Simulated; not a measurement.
# BeK4Se2, r2SCAN: a self-consistent calculation at fixed positions

Program: an electronic-structure code (development build), plane waves with its own PAW datasets. The cell is a known structure type with other elements put in, then strained and with its atoms displaced. It was generated, and needn't be a real material.

## Input

Lengths are in Å, energies in eV and positions fractional. Keys for the starting density, mixing and convergence are left out.

```yaml
crystal:
  lattice:
    - [2.897453, 4.874357, 0.003132]
    - [-2.937111, 4.897254, -0.067408]
    - [0.12001, -3.313381, 8.643652]
  atoms:
    - { symbol: Be, position: [0.002352, 0.974764, 0.995279] }
    - { symbol: K, position: [0.378388, 0.362723, 0.130838] }
    - { symbol: K, position: [0.621502, 0.64129, 0.869026] }
    - { symbol: Se, position: [0.087484, 0.046035, 0.240859] }
    - { symbol: Se, position: [0.938293, 0.91769, 0.763764] }
    - { symbol: K, position: [0.210224, 0.197755, 0.619347] }
    - { symbol: K, position: [0.802661, 0.775596, 0.374495] }
kpoints:
  mp_grid: { grid: [4, 4, 2], shift: [0.5, 0.5, 0.0] }
magnetization:
  spin_polarized: false
scf:
  occupations: { method: fermi_dirac, width: 0.1421 }
  lower_state_search: "off"
hamiltonian:
  pseudopotentials: { kind: paw }
  xc: r2scan
basis:
  ecutwfc: 500
```

## Result

- Free energy: -17224.0541 eV per cell, -2460.5792 eV per atom (its zero depends on the PAW datasets)
- Energy extrapolated to zero smearing: -17223.9055 eV per cell
- Valence electrons: 70
- k-points at the start of the run: 16
- Spin: not polarised

Electrons near each atom are the smooth valence density's integral over a sphere (radii in Å: Be 1.31, K 1.40, Se 1.40). The spheres may overlap, only waves up to 11 Å⁻¹ are summed, and the values aren't ionic charges.

| Atom | Electrons |
|---|---|
| Be 1 | 2.06 |
| K 2 | 7.83 |
| K 3 | 7.83 |
| Se 4 | 15.07 |
| Se 5 | 15.12 |
| K 6 | 7.83 |
| K 7 | 7.82 |

Long-wave Fourier components of the smooth valence density, as its integral over the cell times exp(-iG·r), in electrons:

| h k l | d, Å | Re | Im |
|---|---|---|---|
| 0 0 1 | 8.620 | 3.25 | -0.21 |
| 1 0 0 | 4.914 | 19.7 | -2.17 |
| 0 1 0 | 4.908 | 20.8 | 3.46 |
| 1 1 -1 | 4.812 | 16.3 | 1.42 |
| 0 1 -1 | 4.729 | 3.89 | 1.02 |
| 1 0 -1 | 4.634 | 3.72 | -0.27 |
| 1 1 0 | 4.551 | 6.25 | 0.28 |
| 0 0 2 | 4.310 | -25.6 | 0.85 |
| 1 0 1 | 3.978 | -15.5 | 0.84 |
| 1 1 -2 | 3.922 | -18.6 | -0.55 |
| 0 1 1 | 3.916 | -13.4 | 0.13 |
| 0 1 -2 | 3.655 | 0.87 | -2.54 |
| 1 0 -2 | 3.566 | 0.54 | 0.10 |
| 1 1 1 | 3.529 | 2.34 | 0.44 |

This state isn't known to be the ground state.
